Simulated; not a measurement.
# NiPrB3, PBEsol with spin-orbit coupling: a self-consistent calculation at fixed positions

Program: an electronic-structure code (development build), plane waves with its own PAW datasets. The cell is a known structure type with other elements put in, at an estimated volume. It was generated, and needn't be a real material.

## Input

Lengths are in Å, energies in eV and positions fractional. Keys for the starting density, mixing and convergence are left out.

```yaml
crystal:
  lattice:
    - [3.63681232, 0.0, 0.0]
    - [0.0, 3.63681232, 0.0]
    - [0.0, 0.0, 3.63681232]
  atoms:
    - { symbol: Ni, position: [0.0, 0.0, 0.0], spin: 2, spin_axis: [0.88174, -0.173, -0.43886] }
    - { symbol: Pr, position: [0.5, 0.5, 0.5], spin: 2, spin_axis: [0.88174, -0.173, -0.43886] }
    - { symbol: B, position: [0.5, 0.0, 0.0] }
    - { symbol: B, position: [0.0, 0.5, 0.0] }
    - { symbol: B, position: [0.0, 0.0, 0.5] }
kpoints:
  mp_grid: { grid: [5, 5, 5], shift: [0.5, 0.5, 0.5] }
magnetization:
  noncollinear: true
  spin_orbit: true
scf:
  occupations: { method: fermi_dirac }
hamiltonian:
  pseudopotentials: { kind: paw_fr }
  xc: pbesol
basis:
  ecutwfc: 420
```

## Result

- Free energy: -13109.0120 eV per cell, -2621.8024 eV per atom (its zero depends on the PAW datasets)
- Energy extrapolated to zero smearing: -13108.9249 eV per cell
- Valence electrons: 40
- k-points at the start of the run: 63
- Spin: spinor wavefunctions
- Total spin moment of the cell: about (2.0, -0.4, -1.0) μB

Electrons near each atom are the smooth valence density's integral over a sphere (radii in Å: Ni 1.38, Pr 1.40, B 1.15). The spheres may overlap, only waves up to 11 Å⁻¹ are summed, and the values aren't ionic charges. The spin moments are the program's own, under a smooth weight round each atom that overlaps its neighbours', so an atom can show some of a neighbour's spin and they needn't add up to the total.

| Atom | Electrons | Spin moment (x, y, z), μB |
|---|---|---|
| Ni 1 | 19.77 | 0.17, -0.03, -0.09 |
| Pr 2 | 11.08 | 1.29, -0.26, -0.65 |
| B 3 | 3.23 | 0.14, -0.03, -0.07 |
| B 4 | 3.23 | 0.14, -0.03, -0.07 |
| B 5 | 3.23 | 0.14, -0.03, -0.07 |

Long-wave Fourier components of the smooth valence density, as its integral over the cell times exp(-iG·r), in electrons:

| h k l | d, Å | Re | Im |
|---|---|---|---|
| 0 0 1 | 3.637 | 9.24 | 0.00 |
| 0 1 0 | 3.637 | 9.24 | 0.00 |
| 1 0 0 | 3.637 | 9.24 | 0.00 |
| 0 1 1 | 2.572 | 15.8 | 0.00 |
| 0 1 -1 | 2.572 | 15.8 | 0.00 |
| 1 0 1 | 2.572 | 15.8 | 0.00 |
| 1 0 -1 | 2.572 | 15.8 | 0.00 |
| 1 1 0 | 2.572 | 15.8 | 0.00 |
| 1 -1 0 | 2.572 | 15.8 | 0.00 |
| 1 1 1 | 2.100 | 6.49 | 0.00 |
| 1 1 -1 | 2.100 | 6.49 | 0.00 |
| 1 -1 1 | 2.100 | 6.49 | 0.00 |
| 1 -1 -1 | 2.100 | 6.49 | 0.00 |
| 0 0 2 | 1.818 | 12.0 | 0.00 |

This state isn't known to be the ground state. An open f shell has many self-consistent states, and a run often ends in a higher one.
